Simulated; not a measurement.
# Pd3Ca3Br3, a composed functional: a self-consistent calculation at fixed positions

Program: an electronic-structure code (development build), plane waves with its own PAW datasets. The cell is a known structure type with other elements put in, at an estimated volume. It was generated, and needn't be a real material.

## Input

Lengths are in Å, energies in eV and positions fractional. Keys for the starting density, mixing and convergence are left out.

```yaml
crystal:
  lattice:
    - [7.856861, 0.0, 0.0]
    - [-3.92843, 6.804242, 0.0]
    - [0.0, 0.0, 3.888871]
  atoms:
    - { symbol: Pd, position: [0.3333, 0.6667, 0.0] }
    - { symbol: Pd, position: [0.6667, 0.3333, 0.0] }
    - { symbol: Ca, position: [0.605, 0.0, 0.5] }
    - { symbol: Ca, position: [0.395, 0.395, 0.5] }
    - { symbol: Ca, position: [0.0, 0.605, 0.5] }
    - { symbol: Br, position: [0.26, 0.0, 0.0] }
    - { symbol: Br, position: [0.74, 0.74, 0.0] }
    - { symbol: Br, position: [0.0, 0.26, 0.0] }
    - { symbol: Pd, position: [0.0, 0.0, 0.5] }
kpoints:
  mp_grid: { grid: [2, 2, 3], shift: [0, 0, 0] }
magnetization:
  spin_polarized: false
scf:
  occupations: { method: fermi_dirac }
hamiltonian:
  pseudopotentials: { kind: paw }
  xc: { preset: r2scan0, exx: 0.157 }
basis:
  ecutwfc: 500
```

## Result

The hybrid ran on the mesh above. Its free energy and density were then corrected to a 3×3×5 mesh, by adding the change that an r2SCAN run showed between the two meshes.

- Free energy: -34804.7990 eV per cell, -3867.1999 eV per atom (its zero depends on the PAW datasets)
- Valence electrons: 105
- k-points at the start of the run: 6
- Spin: not polarised

Electrons near each atom are the smooth valence density's integral over a sphere (radii in Å: Pd 1.40, Ca 1.40, Br 1.40). The spheres may overlap, only waves up to 11 Å⁻¹ are summed, and the values aren't ionic charges.

| Atom | Electrons |
|---|---|
| Pd 1 | 17.27 |
| Pd 2 | 17.27 |
| Ca 3 | 8.33 |
| Ca 4 | 8.33 |
| Ca 5 | 8.33 |
| Br 6 | 6.13 |
| Br 7 | 6.13 |
| Br 8 | 6.13 |
| Pd 9 | 17.29 |

Long-wave Fourier components of the smooth valence density, as its integral over the cell times exp(-iG·r), in electrons:

| h k l | d, Å | Re | Im |
|---|---|---|---|
| 1 0 0 | 6.804 | 0.12 | 0.00 |
| 0 1 0 | 6.804 | 0.12 | 0.00 |
| 1 -1 0 | 6.804 | 0.10 | 0.00 |
| 1 1 0 | 3.928 | 28.4 | 5.88 |
| 2 -1 0 | 3.928 | 28.4 | -5.88 |
| 1 -2 0 | 3.928 | 28.4 | 5.88 |
| 0 0 1 | 3.889 | 6.11 | 0.00 |
| 2 0 0 | 3.402 | 5.64 | 0.00 |
| 0 2 0 | 3.402 | 5.64 | 0.00 |
| 2 -2 0 | 3.402 | 5.67 | 0.00 |
| 0 1 1 | 3.376 | -19.0 | 0.00 |
| 0 1 -1 | 3.376 | -19.0 | 0.00 |
| 1 0 1 | 3.376 | -19.0 | 0.00 |
| 1 0 -1 | 3.376 | -19.0 | 0.00 |

This state isn't known to be the ground state.
